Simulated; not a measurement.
# Sr2H2F2, r2SCAN: a self-consistent calculation at fixed positions

Program: an electronic-structure code (development build), plane waves with its own PAW datasets. The cell is a known structure type with other elements put in, then strained and with its atoms displaced. It was generated, and needn't be a real material.

## Input

Lengths are in Å, energies in eV and positions fractional. Keys for the starting density, mixing and convergence are left out.

```yaml
crystal:
  lattice:
    - [3.732852, -0.074099, 0.067081]
    - [-0.074099, 3.707847, 0.077672]
    - [0.11389, 0.131872, 6.541897]
  atoms:
    - { symbol: Sr, position: [0.084006, 0.519573, 0.20456] }
    - { symbol: Sr, position: [0.539264, 0.111925, 0.811595] }
    - { symbol: H, position: [0.033802, 0.029923, 0.97635] }
    - { symbol: H, position: [0.453331, 0.464674, 0.013239] }
    - { symbol: F, position: [0.019813, 0.522341, 0.675464] }
    - { symbol: F, position: [0.467417, 0.994642, 0.35963] }
kpoints:
  mp_grid: { grid: [5, 5, 3], shift: [0.0, 0.0, 0.0] }
magnetization:
  spin_polarized: false
scf:
  occupations: { method: methfessel_paxton, width: 0.0457 }
  lower_state_search: "off"
hamiltonian:
  pseudopotentials: { kind: paw }
  xc: r2scan
basis:
  ecutwfc: 500
```

## Result

- Free energy: -8767.9870 eV per cell, -1461.3312 eV per atom (its zero depends on the PAW datasets)
- Energy extrapolated to zero smearing: -8767.9870 eV per cell
- Valence electrons: 36
- k-points at the start of the run: 38
- Spin: not polarised

Electrons near each atom are the smooth valence density's integral over a sphere (radii in Å: Sr 1.40, H 0.66, F 0.96). The spheres may overlap, only waves up to 11 Å⁻¹ are summed, and the values aren't ionic charges.

| Atom | Electrons |
|---|---|
| Sr 1 | 8.14 |
| Sr 2 | 8.17 |
| H 3 | 0.74 |
| H 4 | 0.80 |
| F 5 | 6.71 |
| F 6 | 6.70 |

Long-wave Fourier components of the smooth valence density, as its integral over the cell times exp(-iG·r), in electrons:

| h k l | d, Å | Re | Im |
|---|---|---|---|
| 0 0 1 | 6.534 | 0.05 | 0.64 |
| 1 0 0 | 3.729 | -0.50 | -3.98 |
| 0 1 0 | 3.703 | -1.24 | -2.34 |
| 1 0 1 | 3.291 | -3.55 | 1.24 |
| 0 1 1 | 3.282 | 2.07 | -2.82 |
| 0 0 2 | 3.267 | -10.7 | 1.93 |
| 1 0 -1 | 3.189 | 4.19 | -0.60 |
| 0 1 -1 | 3.165 | -4.05 | -0.87 |
| 1 -1 0 | 2.683 | -16.1 | -1.14 |
| 1 1 0 | 2.575 | -13.7 | 5.57 |
| 1 0 2 | 2.503 | -3.21 | -11.5 |
| 0 1 2 | 2.503 | 5.23 | 13.6 |
| 1 -1 -1 | 2.486 | 2.46 | 0.84 |
| 1 -1 1 | 2.478 | 6.88 | -0.03 |

This state isn't known to be the ground state.
